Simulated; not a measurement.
# Au3Ga3Mg3, PBE: a self-consistent calculation at fixed positions

Program: an electronic-structure code (development build), plane waves with its own PAW datasets. The cell is strained, with displaced atoms. It was generated, and needn't be a real material.

## Input

Lengths are in Å, energies in eV and positions fractional. Keys for the starting density, mixing and convergence are left out.

```yaml
crystal:
  lattice:
    - [7.266052, 0.046148, 0.13097]
    - [-3.59306, 6.590301, -0.224353]
    - [0.05997, -0.083997, 3.353144]
  atoms:
    - { symbol: Au, position: [0.010691, 0.008132, 0.001725] }
    - { symbol: Au, position: [0.333695, 0.669497, 0.50725] }
    - { symbol: Au, position: [0.660205, 0.334256, 0.513594] }
    - { symbol: Ga, position: [0.295753, 0.006756, 0.460327] }
    - { symbol: Ga, position: [0.713132, 0.724846, 0.479647] }
    - { symbol: Ga, position: [0.997415, 0.287397, 0.505738] }
    - { symbol: Mg, position: [0.604257, 0.989099, 0.992431] }
    - { symbol: Mg, position: [0.407658, 0.407787, 0.012942] }
    - { symbol: Mg, position: [0.998702, 0.616185, 0.006706] }
kpoints:
  mp_grid: { grid: [3, 3, 5], shift: [0.0, 0.0, 0.5] }
magnetization:
  spin_polarized: false
scf:
  occupations: { method: gaussian, width: 0.0756 }
  lower_state_search: "off"
hamiltonian:
  pseudopotentials: { kind: paw }
  xc: pbe
basis:
  ecutwfc: 420
```

## Result

- Free energy: -56572.1053 eV per cell, -6285.7895 eV per atom (its zero depends on the PAW datasets)
- Energy extrapolated to zero smearing: -56572.1002 eV per cell
- Valence electrons: 126
- k-points at the start of the run: 23
- Spin: not polarised

Electrons near each atom are the smooth valence density's integral over a sphere (radii in Å: Au 1.40, Ga 1.40, Mg 1.40). The spheres may overlap, only waves up to 11 Å⁻¹ are summed, and the values aren't ionic charges.

| Atom | Electrons |
|---|---|
| Au 1 | 17.95 |
| Au 2 | 18.00 |
| Au 3 | 17.98 |
| Ga 4 | 12.10 |
| Ga 5 | 12.06 |
| Ga 6 | 12.02 |
| Mg 7 | 9.00 |
| Mg 8 | 9.04 |
| Mg 9 | 8.96 |

Long-wave Fourier components of the smooth valence density, as its integral over the cell times exp(-iG·r), in electrons:

| h k l | d, Å | Re | Im |
|---|---|---|---|
| 0 1 0 | 6.607 | 2.07 | 0.70 |
| 1 0 0 | 6.401 | -0.60 | -0.49 |
| 1 -1 0 | 6.328 | 2.02 | -0.03 |
| 1 1 0 | 3.789 | 17.5 | -8.20 |
| 1 -2 0 | 3.743 | 18.4 | -5.53 |
| 2 -1 0 | 3.631 | 15.7 | 7.48 |
| 0 0 1 | 3.349 | -19.0 | -2.28 |
| 0 2 0 | 3.303 | 2.67 | 0.01 |
| 2 0 0 | 3.201 | 6.00 | -1.12 |
| 2 -2 0 | 3.164 | 0.98 | 0.10 |
| 0 1 -1 | 3.048 | 12.5 | 2.91 |
| 1 -1 1 | 3.030 | 12.8 | -3.05 |
| 1 0 1 | 2.977 | 12.8 | -0.27 |
| 1 0 -1 | 2.957 | 16.5 | -0.73 |

This state isn't known to be the ground state.
